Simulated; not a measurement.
# Cl4Ga10, PBE: a self-consistent calculation at fixed positions

Program: an electronic-structure code (development build), plane waves with its own PAW datasets. The cell is a known structure type with other elements put in, then strained and with its atoms displaced. It was generated, and needn't be a real material.

## Input

Lengths are in Å, energies in eV and positions fractional. Keys for the starting density, mixing and convergence are left out.

```yaml
crystal:
  lattice:
    - [9.312924, 0.001912, 0.00032]
    - [0.001912, 9.31009, 0.000995]
    - [9.6e-05, 0.000299, 2.795563]
  atoms:
    - { symbol: Cl, position: [0.338262, 0.818294, 0.536673] }
    - { symbol: Cl, position: [0.18275, 0.312008, 0.497485] }
    - { symbol: Cl, position: [0.669934, 0.18179, 0.493847] }
    - { symbol: Cl, position: [0.823963, 0.68414, 0.488697] }
    - { symbol: Ga, position: [0.289602, 0.553699, 0.974674] }
    - { symbol: Ga, position: [0.428479, 0.290896, 0.016227] }
    - { symbol: Ga, position: [0.703282, 0.44951, 0.002068] }
    - { symbol: Ga, position: [0.554558, 0.686475, 0.029169] }
    - { symbol: Ga, position: [0.787712, 0.950431, 0.983884] }
    - { symbol: Ga, position: [0.93621, 0.201608, 0.011698] }
    - { symbol: Ga, position: [0.20839, 0.065379, 0.969761] }
    - { symbol: Ga, position: [0.063506, 0.784471, 0.992193] }
    - { symbol: Ga, position: [0.490554, 0.010265, 0.041778] }
    - { symbol: Ga, position: [0.007656, 0.488498, 0.974374] }
kpoints:
  mp_grid: { grid: [2, 2, 6], shift: [0.0, 0.0, 0.0] }
magnetization:
  spin_polarized: false
scf:
  occupations: { method: fermi_dirac }
  lower_state_search: "off"
hamiltonian:
  pseudopotentials: { kind: paw }
  xc: pbe
basis:
  ecutwfc: 420
```

## Result

- Free energy: -42145.7873 eV per cell, -3010.4134 eV per atom (its zero depends on the PAW datasets)
- Energy extrapolated to zero smearing: -42145.6776 eV per cell
- Valence electrons: 158
- k-points at the start of the run: 16
- Spin: not polarised

Electrons near each atom are the smooth valence density's integral over a sphere (radii in Å: Cl 1.28, Ga 1.40). The spheres may overlap, only waves up to 11 Å⁻¹ are summed, and the values aren't ionic charges.

| Atom | Electrons |
|---|---|
| Cl 1 | 6.31 |
| Cl 2 | 6.35 |
| Cl 3 | 6.31 |
| Cl 4 | 6.29 |
| Ga 5 | 11.89 |
| Ga 6 | 11.91 |
| Ga 7 | 11.86 |
| Ga 8 | 11.89 |
| Ga 9 | 11.84 |
| Ga 10 | 11.86 |
| Ga 11 | 11.88 |
| Ga 12 | 11.79 |
| Ga 13 | 11.99 |
| Ga 14 | 11.94 |

Long-wave Fourier components of the smooth valence density, as its integral over the cell times exp(-iG·r), in electrons:

| h k l | d, Å | Re | Im |
|---|---|---|---|
| 1 0 0 | 9.313 | -1.50 | -2.54 |
| 0 1 0 | 9.310 | -1.57 | -2.94 |
| 1 1 0 | 6.586 | -5.15 | 0.41 |
| 1 -1 0 | 6.583 | -2.88 | 0.65 |
| 2 0 0 | 4.657 | 2.70 | 1.17 |
| 0 2 0 | 4.655 | 5.29 | -6.09 |
| 2 1 0 | 4.165 | 6.15 | 4.85 |
| 1 2 0 | 4.165 | -6.18 | 5.04 |
| 2 -1 0 | 4.164 | -7.94 | 2.79 |
| 1 -2 0 | 4.163 | 2.39 | -0.35 |
| 2 2 0 | 3.293 | -24.1 | -3.48 |
| 2 -2 0 | 3.291 | -20.5 | -0.72 |
| 3 0 0 | 3.104 | 1.03 | -3.71 |
| 0 3 0 | 3.103 | 0.27 | -2.92 |

This state isn't known to be the ground state.
